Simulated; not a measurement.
# Hf2Os6, PBEsol with spin-orbit coupling: a self-consistent calculation at fixed positions

Program: an electronic-structure code (development build), plane waves with its own PAW datasets. The cell is a known structure type with other elements put in, at an estimated volume. It was generated, and needn't be a real material.

## Input

Lengths are in Å, energies in eV and positions fractional. Keys for the starting density, mixing and convergence are left out.

```yaml
crystal:
  lattice:
    - [2.822139, 4.888083, 0.0]
    - [-2.822139, 4.888083, 0.0]
    - [0.0, 0.0, 4.500112]
  atoms:
    - { symbol: Hf, position: [0.3333, 0.3334, 0.25] }
    - { symbol: Hf, position: [0.6666, 0.6667, 0.75] }
    - { symbol: Os, position: [0.833, 0.833, 0.25], spin: 2, spin_axis: [0.0, 0.0, 1.0] }
    - { symbol: Os, position: [0.167, 0.666, 0.75], spin: 2, spin_axis: [0.0, 0.0, 1.0] }
    - { symbol: Os, position: [0.334, 0.833, 0.25], spin: 2, spin_axis: [0.0, 0.0, 1.0] }
    - { symbol: Os, position: [0.167, 0.167, 0.75], spin: 2, spin_axis: [0.0, 0.0, 1.0] }
    - { symbol: Os, position: [0.833, 0.334, 0.25], spin: 2, spin_axis: [0.0, 0.0, 1.0] }
    - { symbol: Os, position: [0.666, 0.167, 0.75], spin: 2, spin_axis: [0.0, 0.0, 1.0] }
kpoints:
  mp_grid: { grid: [4, 4, 4], shift: [0.0, 0.0, 0.5] }
magnetization:
  noncollinear: true
  spin_orbit: true
scf:
  occupations: { method: fermi_dirac }
hamiltonian:
  pseudopotentials: { kind: paw_fr }
  xc: pbesol
basis:
  ecutwfc: 420
```

## Result

- Free energy: -98911.6787 eV per cell, -12363.9598 eV per atom (its zero depends on the PAW datasets)
- Energy extrapolated to zero smearing: -98911.5487 eV per cell
- Valence electrons: 148
- k-points at the start of the run: 20
- Spin: spinor wavefunctions, with every site's spin moment under 0.01 μB

Electrons near each atom are the smooth valence density's integral over a sphere (radii in Å: Hf 1.40, Os 1.40). The spheres may overlap, only waves up to 11 Å⁻¹ are summed, and the values aren't ionic charges.

| Atom | Electrons |
|---|---|
| Hf 1 | 24.47 |
| Hf 2 | 24.47 |
| Os 3 | 14.99 |
| Os 4 | 14.99 |
| Os 5 | 14.99 |
| Os 6 | 14.99 |
| Os 7 | 14.99 |
| Os 8 | 14.99 |

Long-wave Fourier components of the smooth valence density, as its integral over the cell times exp(-iG·r), in electrons:

| h k l | d, Å | Re | Im |
|---|---|---|---|
| 0 1 0 | 4.888 | -9.45 | 0.01 |
| 1 0 0 | 4.888 | -9.45 | -0.01 |
| 1 1 0 | 4.888 | -9.43 | 0.00 |
| 0 1 1 | 3.311 | -14.8 | 0.01 |
| 0 1 -1 | 3.311 | 14.8 | -0.01 |
| 1 0 1 | 3.311 | -14.8 | -0.01 |
| 1 0 -1 | 3.311 | 14.8 | 0.01 |
| 1 1 1 | 3.311 | 14.8 | 0.00 |
| 1 1 -1 | 3.311 | -14.8 | 0.00 |
| 1 -1 0 | 2.822 | 16.5 | 0.02 |
| 1 2 0 | 2.822 | 16.5 | -0.01 |
| 2 1 0 | 2.822 | 16.5 | 0.01 |
| 0 2 0 | 2.444 | -35.9 | 0.01 |
| 2 0 0 | 2.444 | -35.9 | -0.01 |

This state isn't known to be the ground state.
